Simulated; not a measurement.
# TiF6Rb2, a composed functional +U: a self-consistent calculation at fixed positions

Program: an electronic-structure code (development build), plane waves with its own PAW datasets. The cell is a known structure type with other elements put in, at an estimated volume. It was generated, and needn't be a real material.

## Input

Lengths are in Å, energies in eV and positions fractional. Keys for the starting density, mixing and convergence are left out.

```yaml
crystal:
  lattice:
    - [3.167059, 5.485502, 0.0]
    - [-3.167059, 5.485502, 0.0]
    - [0.0, 0.0, 4.976309]
  atoms:
    - { symbol: Ti, position: [0.0, 0.0, 0.0] }
    - { symbol: F, position: [0.136, 0.728, 0.2] }
    - { symbol: F, position: [0.136, 0.136, 0.2] }
    - { symbol: F, position: [0.728, 0.136, 0.2] }
    - { symbol: F, position: [0.864, 0.272, 0.8] }
    - { symbol: F, position: [0.272, 0.864, 0.8] }
    - { symbol: F, position: [0.864, 0.864, 0.8] }
    - { symbol: Rb, position: [0.33333, 0.33334, 0.69] }
    - { symbol: Rb, position: [0.66667, 0.66666, 0.31] }
kpoints:
  mp_grid: { grid: [4, 4, 4], shift: [0.0, 0.0, 0.0] }
magnetization:
  spin_polarized: false
scf:
  occupations: { method: fermi_dirac }
  lower_state_search: "off"
hamiltonian:
  pseudopotentials: { kind: paw }
  xc: { exchange: r2scan, correlation: pbe }
  hubbard:
    projectors: all-electron-ortho-atomic
    sites: [{ species: Ti, l: d, u_eff: 1.12 }]
basis:
  ecutwfc: 500
```

## Result

- Free energy: -13930.6819 eV per cell, -1547.8535 eV per atom (its zero depends on the PAW datasets)
- Energy extrapolated to zero smearing: -13930.6819 eV per cell
- Valence electrons: 72
- k-points at the start of the run: 13
- Spin: not polarised

Electrons near each atom are the smooth valence density's integral over a sphere (radii in Å: Ti 1.40, F 0.96, Rb 1.40). The spheres may overlap, only waves up to 11 Å⁻¹ are summed, and the values aren't ionic charges.

| Atom | Electrons |
|---|---|
| Ti 1 | 13.57 |
| F 2 | 6.81 |
| F 3 | 6.81 |
| F 4 | 6.81 |
| F 5 | 6.81 |
| F 6 | 6.81 |
| F 7 | 6.81 |
| Rb 8 | 7.45 |
| Rb 9 | 7.45 |

Eigenvalues of the Hubbard occupation matrices (for one spin):

- Ti 1 3d: 0.16 0.17 0.17 0.26 0.26

Long-wave Fourier components of the smooth valence density, as its integral over the cell times exp(-iG·r), in electrons:

| h k l | d, Å | Re | Im |
|---|---|---|---|
| 0 1 0 | 5.486 | 18.6 | 0.00 |
| 1 0 0 | 5.486 | 18.6 | 0.00 |
| 1 1 0 | 5.486 | 18.6 | 0.00 |
| 0 0 1 | 4.976 | 16.7 | 0.00 |
| 0 1 1 | 3.686 | 16.8 | 0.00 |
| 0 1 -1 | 3.686 | 11.9 | 0.00 |
| 1 0 1 | 3.686 | 16.8 | 0.00 |
| 1 0 -1 | 3.686 | 11.9 | 0.00 |
| 1 1 1 | 3.686 | 11.9 | 0.00 |
| 1 1 -1 | 3.686 | 16.8 | 0.00 |
| 1 2 0 | 3.167 | 8.53 | 0.00 |
| 1 -1 0 | 3.167 | 8.53 | 0.00 |
| 2 1 0 | 3.167 | 8.53 | 0.00 |
| 0 2 0 | 2.743 | -10.2 | 0.00 |

This state isn't known to be the ground state.
